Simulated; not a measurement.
# O16Sr8Ru4, a composed functional: a self-consistent calculation at fixed positions

Program: an electronic-structure code (development build), plane waves with its own PAW datasets. The cell is strained, with displaced atoms. It was generated, and needn't be a real material.

## Input

Lengths are in Å, energies in eV and positions fractional. Keys for the starting density, mixing and convergence are left out.

```yaml
crystal:
  lattice:
    - [4.06336, 7.849707, -0.145747]
    - [8.18162, -0.02745, 0.026517]
    - [2.016801, 2.089369, -6.372131]
  atoms:
    - { symbol: O, position: [0.004669, 0.248112, 0.985026] }
    - { symbol: O, position: [0.995791, 0.743796, 0.02199] }
    - { symbol: O, position: [0.50018, 0.019107, 0.954818] }
    - { symbol: O, position: [0.49937, 0.515178, 0.001499] }
    - { symbol: O, position: [0.252565, 0.387152, 0.005366] }
    - { symbol: O, position: [0.25549, 0.864681, 0.987523] }
    - { symbol: O, position: [0.758264, 0.10433, 0.00351] }
    - { symbol: O, position: [0.765735, 0.628801, 0.966791] }
    - { symbol: Sr, position: [0.176474, 0.071788, 0.301218] }
    - { symbol: Sr, position: [0.157411, 0.599612, 0.324369] }
    - { symbol: Sr, position: [0.677668, 0.35165, 0.271315] }
    - { symbol: Sr, position: [0.682043, 0.828419, 0.3275] }
    - { symbol: Sr, position: [0.316815, 0.166918, 0.709889] }
    - { symbol: Sr, position: [0.311725, 0.671221, 0.718042] }
    - { symbol: Sr, position: [0.837086, 0.403687, 0.723897] }
    - { symbol: Sr, position: [0.815875, 0.9347, 0.714252] }
    - { symbol: Ru, position: [0.022606, 0.010363, 0.978315] }
    - { symbol: Ru, position: [0.999717, 0.481242, 0.005846] }
    - { symbol: Ru, position: [0.503895, 0.264471, 0.007256] }
    - { symbol: Ru, position: [0.49267, 0.745661, 0.020853] }
    - { symbol: O, position: [0.088267, 0.033881, 0.676535] }
    - { symbol: O, position: [0.053066, 0.535465, 0.691544] }
    - { symbol: O, position: [0.579643, 0.298408, 0.683694] }
    - { symbol: O, position: [0.588027, 0.785248, 0.668757] }
    - { symbol: O, position: [0.420775, 0.212644, 0.336688] }
    - { symbol: O, position: [0.434946, 0.692244, 0.368511] }
    - { symbol: O, position: [0.935966, 0.444062, 0.329048] }
    - { symbol: O, position: [0.910582, 0.992611, 0.323591] }
kpoints:
  mp_grid: { grid: [3, 3, 3], shift: [0.5, 0.5, 0.0] }
magnetization:
  spin_polarized: false
scf:
  occupations: { method: fermi_dirac, width: 0.0328 }
  lower_state_search: "off"
hamiltonian:
  pseudopotentials: { kind: paw }
  xc: { exchange: slater, correlation: lda }
basis:
  ecutwfc: 420
```

## Result

- Free energy: -59488.3448 eV per cell, -2124.5837 eV per atom (its zero depends on the PAW datasets)
- Energy extrapolated to zero smearing: -59488.3007 eV per cell
- Valence electrons: 240
- k-points at the start of the run: 14
- Spin: not polarised

Electrons near each atom are the smooth valence density's integral over a sphere (radii in Å: O 0.95, Sr 1.40, Ru 1.40). The spheres may overlap, only waves up to 11 Å⁻¹ are summed, and the values aren't ionic charges.

| Atom | Electrons |
|---|---|
| O 1 | 5.77 |
| O 2 | 5.57 |
| O 3 | 5.57 |
| O 4 | 5.69 |
| O 5 | 5.64 |
| O 6 | 5.73 |
| O 7 | 5.64 |
| O 8 | 5.65 |
| Sr 9 | 8.06 |
| Sr 10 | 8.06 |
| Sr 11 | 8.07 |
| Sr 12 | 8.15 |
| Sr 13 | 8.12 |
| Sr 14 | 8.16 |
| Sr 15 | 8.12 |
| Sr 16 | 8.09 |
| Ru 17 | 15.82 |
| Ru 18 | 15.63 |
| Ru 19 | 15.39 |
| Ru 20 | 15.40 |
| O 21 | 5.65 |
| O 22 | 5.63 |
| O 23 | 5.55 |
| O 24 | 5.56 |
| O 25 | 5.56 |
| O 26 | 5.56 |
| O 27 | 5.57 |
| O 28 | 5.55 |

Long-wave Fourier components of the smooth valence density, as its integral over the cell times exp(-iG·r), in electrons:

| h k l | d, Å | Re | Im |
|---|---|---|---|
| 1 0 0 | 7.421 | 2.93 | -1.02 |
| 0 1 0 | 7.228 | -1.88 | -2.57 |
| 1 1 0 | 6.621 | 2.51 | -5.56 |
| 0 0 1 | 6.335 | 60.9 | 4.55 |
| 1 1 1 | 5.927 | 4.84 | -3.61 |
| 1 0 1 | 5.874 | 2.03 | 0.97 |
| 0 1 1 | 5.070 | -1.91 | -0.72 |
| 0 1 -1 | 4.507 | -3.18 | -7.80 |
| 1 -1 0 | 4.394 | 0.05 | 1.86 |
| 2 1 1 | 4.289 | 1.20 | -3.86 |
| 1 0 -1 | 4.182 | 0.88 | -2.55 |
| 2 1 0 | 3.990 | -6.50 | -7.34 |
| 1 2 0 | 3.900 | 40.8 | 0.70 |
| 1 2 1 | 3.885 | 32.6 | 0.83 |

This state isn't known to be the ground state.
